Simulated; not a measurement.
# P4In4, HSE06: a self-consistent calculation at fixed positions

Program: an electronic-structure code (development build), plane waves with its own PAW datasets. The cell is a known structure type with other elements put in, at an estimated volume. It was generated, and needn't be a real material.

## Input

Lengths are in Å, energies in eV and positions fractional. Keys for the starting density, mixing and convergence are left out.

```yaml
crystal:
  lattice:
    - [5.245071, 0.0, 0.0]
    - [0.0, 5.245071, 0.0]
    - [0.0, 0.0, 5.245071]
  atoms:
    - { symbol: P, position: [0.842, 0.842, 0.842] }
    - { symbol: P, position: [0.658, 0.158, 0.342] }
    - { symbol: P, position: [0.342, 0.658, 0.158] }
    - { symbol: P, position: [0.158, 0.342, 0.658] }
    - { symbol: In, position: [0.135, 0.135, 0.135] }
    - { symbol: In, position: [0.365, 0.865, 0.635] }
    - { symbol: In, position: [0.635, 0.365, 0.865] }
    - { symbol: In, position: [0.865, 0.635, 0.365] }
kpoints:
  mp_grid: { grid: [2, 2, 2], shift: [0, 0, 0] }
magnetization:
  spin_polarized: false
scf:
  occupations: { method: methfessel_paxton, width: 0.0184 }
hamiltonian:
  pseudopotentials: { kind: paw }
  xc: hse06
basis:
  ecutwfc: 420
```

## Result

The hybrid ran on the mesh above. Its free energy and density were then corrected to a 4×4×4 mesh, by adding the change that a PBE run showed between the two meshes.

- Free energy: -25427.1396 eV per cell, -3178.3924 eV per atom (its zero depends on the PAW datasets)
- Valence electrons: 72
- k-points at the start of the run: 4
- Spin: not polarised

Electrons near each atom are the smooth valence density's integral over a sphere (radii in Å: P 1.39, In 1.40). The spheres may overlap, only waves up to 11 Å⁻¹ are summed, and the values aren't ionic charges.

| Atom | Electrons |
|---|---|
| P 1 | 4.44 |
| P 2 | 4.44 |
| P 3 | 4.44 |
| P 4 | 4.44 |
| In 5 | 11.53 |
| In 6 | 11.53 |
| In 7 | 11.53 |
| In 8 | 11.53 |

Long-wave Fourier components of the smooth valence density, as its integral over the cell times exp(-iG·r), in electrons:

| h k l | d, Å | Re | Im |
|---|---|---|---|
| 0 1 1 | 3.709 | 0.00 | -12.9 |
| 0 1 -1 | 3.709 | 0.00 | -12.9 |
| 1 0 1 | 3.709 | 0.00 | -12.9 |
| 1 0 -1 | 3.709 | 0.00 | 12.9 |
| 1 1 0 | 3.709 | 0.00 | -12.9 |
| 1 -1 0 | 3.709 | 0.00 | -12.9 |
| 1 1 1 | 3.028 | 9.92 | 8.50 |
| 1 1 -1 | 3.028 | 9.92 | -8.50 |
| 1 -1 1 | 3.028 | 9.92 | -8.50 |
| 1 -1 -1 | 3.028 | 9.92 | 8.50 |
| 0 0 2 | 2.623 | -5.31 | 0.00 |
| 0 2 0 | 2.623 | -5.31 | 0.00 |
| 2 0 0 | 2.623 | -5.31 | 0.00 |
| 0 1 2 | 2.346 | 0.00 | -13.8 |

This state isn't known to be the ground state.
